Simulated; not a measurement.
# Au4S6K2, PBE: a self-consistent calculation at fixed positions

Program: an electronic-structure code (development build), plane waves with its own PAW datasets. The cell is a known structure type with other elements put in, then strained and with its atoms displaced. It was generated, and needn't be a real material.

## Input

Lengths are in Å, energies in eV and positions fractional. Keys for the starting density, mixing and convergence are left out.

```yaml
crystal:
  lattice:
    - [7.367945, 0.038161, 0.058453]
    - [-3.650924, 6.21507, 0.011408]
    - [-3.619756, 2.10167, 6.491705]
  atoms:
    - { symbol: Au, position: [0.006639, 0.514789, 0.458618] }
    - { symbol: Au, position: [0.515959, 0.064187, 0.483995] }
    - { symbol: Au, position: [0.993855, 0.015625, 0.495899] }
    - { symbol: S, position: [0.744394, 0.269854, 0.696821] }
    - { symbol: S, position: [0.738502, 0.743206, 0.681638] }
    - { symbol: S, position: [0.170132, 0.183733, 0.682272] }
    - { symbol: S, position: [0.202215, 0.686378, 0.277272] }
    - { symbol: S, position: [0.792903, 0.761302, 0.311831] }
    - { symbol: S, position: [0.286352, 0.261703, 0.337419] }
    - { symbol: K, position: [0.687748, 0.28077, 0.123228] }
    - { symbol: K, position: [0.236772, 0.675202, 0.879463] }
    - { symbol: Au, position: [0.530758, 0.502223, 0.535169] }
kpoints:
  mp_grid: { grid: [3, 3, 3], shift: [0.5, 0.5, 0.5] }
magnetization:
  spin_polarized: false
scf:
  occupations: { method: gaussian, width: 0.2865 }
  lower_state_search: "off"
hamiltonian:
  pseudopotentials: { kind: paw }
  xc: pbe
basis:
  ecutwfc: 420
```

## Result

- Free energy: -61081.9344 eV per cell, -5090.1612 eV per atom (its zero depends on the PAW datasets)
- Energy extrapolated to zero smearing: -61081.8013 eV per cell
- Valence electrons: 130
- k-points at the start of the run: 14
- Spin: not polarised

Electrons near each atom are the smooth valence density's integral over a sphere (radii in Å: Au 1.40, S 1.32, K 1.40). The spheres may overlap, only waves up to 11 Å⁻¹ are summed, and the values aren't ionic charges.

| Atom | Electrons |
|---|---|
| Au 1 | 18.21 |
| Au 2 | 17.99 |
| Au 3 | 18.64 |
| S 4 | 5.47 |
| S 5 | 5.73 |
| S 6 | 6.16 |
| S 7 | 5.72 |
| S 8 | 5.40 |
| S 9 | 5.53 |
| K 10 | 7.85 |
| K 11 | 7.82 |
| Au 12 | 18.31 |

Long-wave Fourier components of the smooth valence density, as its integral over the cell times exp(-iG·r), in electrons:

| h k l | d, Å | Re | Im |
|---|---|---|---|
| 0 0 1 | 6.506 | -66.9 | -2.91 |
| 1 0 0 | 6.094 | 1.77 | 5.05 |
| 1 -1 -1 | 5.995 | -10.2 | -3.04 |
| 0 1 0 | 5.916 | -6.73 | -6.88 |
| 1 -1 0 | 5.319 | -3.08 | -8.88 |
| 1 0 -1 | 5.286 | -2.24 | -1.25 |
| 0 1 1 | 5.285 | -3.79 | 7.27 |
| 1 0 1 | 3.913 | -1.61 | -8.23 |
| 1 -1 -2 | 3.848 | 2.54 | 9.77 |
| 0 1 -1 | 3.818 | -1.03 | 6.04 |
| 2 -1 -1 | 3.683 | 3.65 | -6.48 |
| 1 1 0 | 3.636 | 6.09 | 9.92 |
| 1 -2 -1 | 3.604 | 2.89 | 6.57 |
| 1 -1 1 | 3.331 | -14.9 | 11.7 |

This state isn't known to be the ground state.
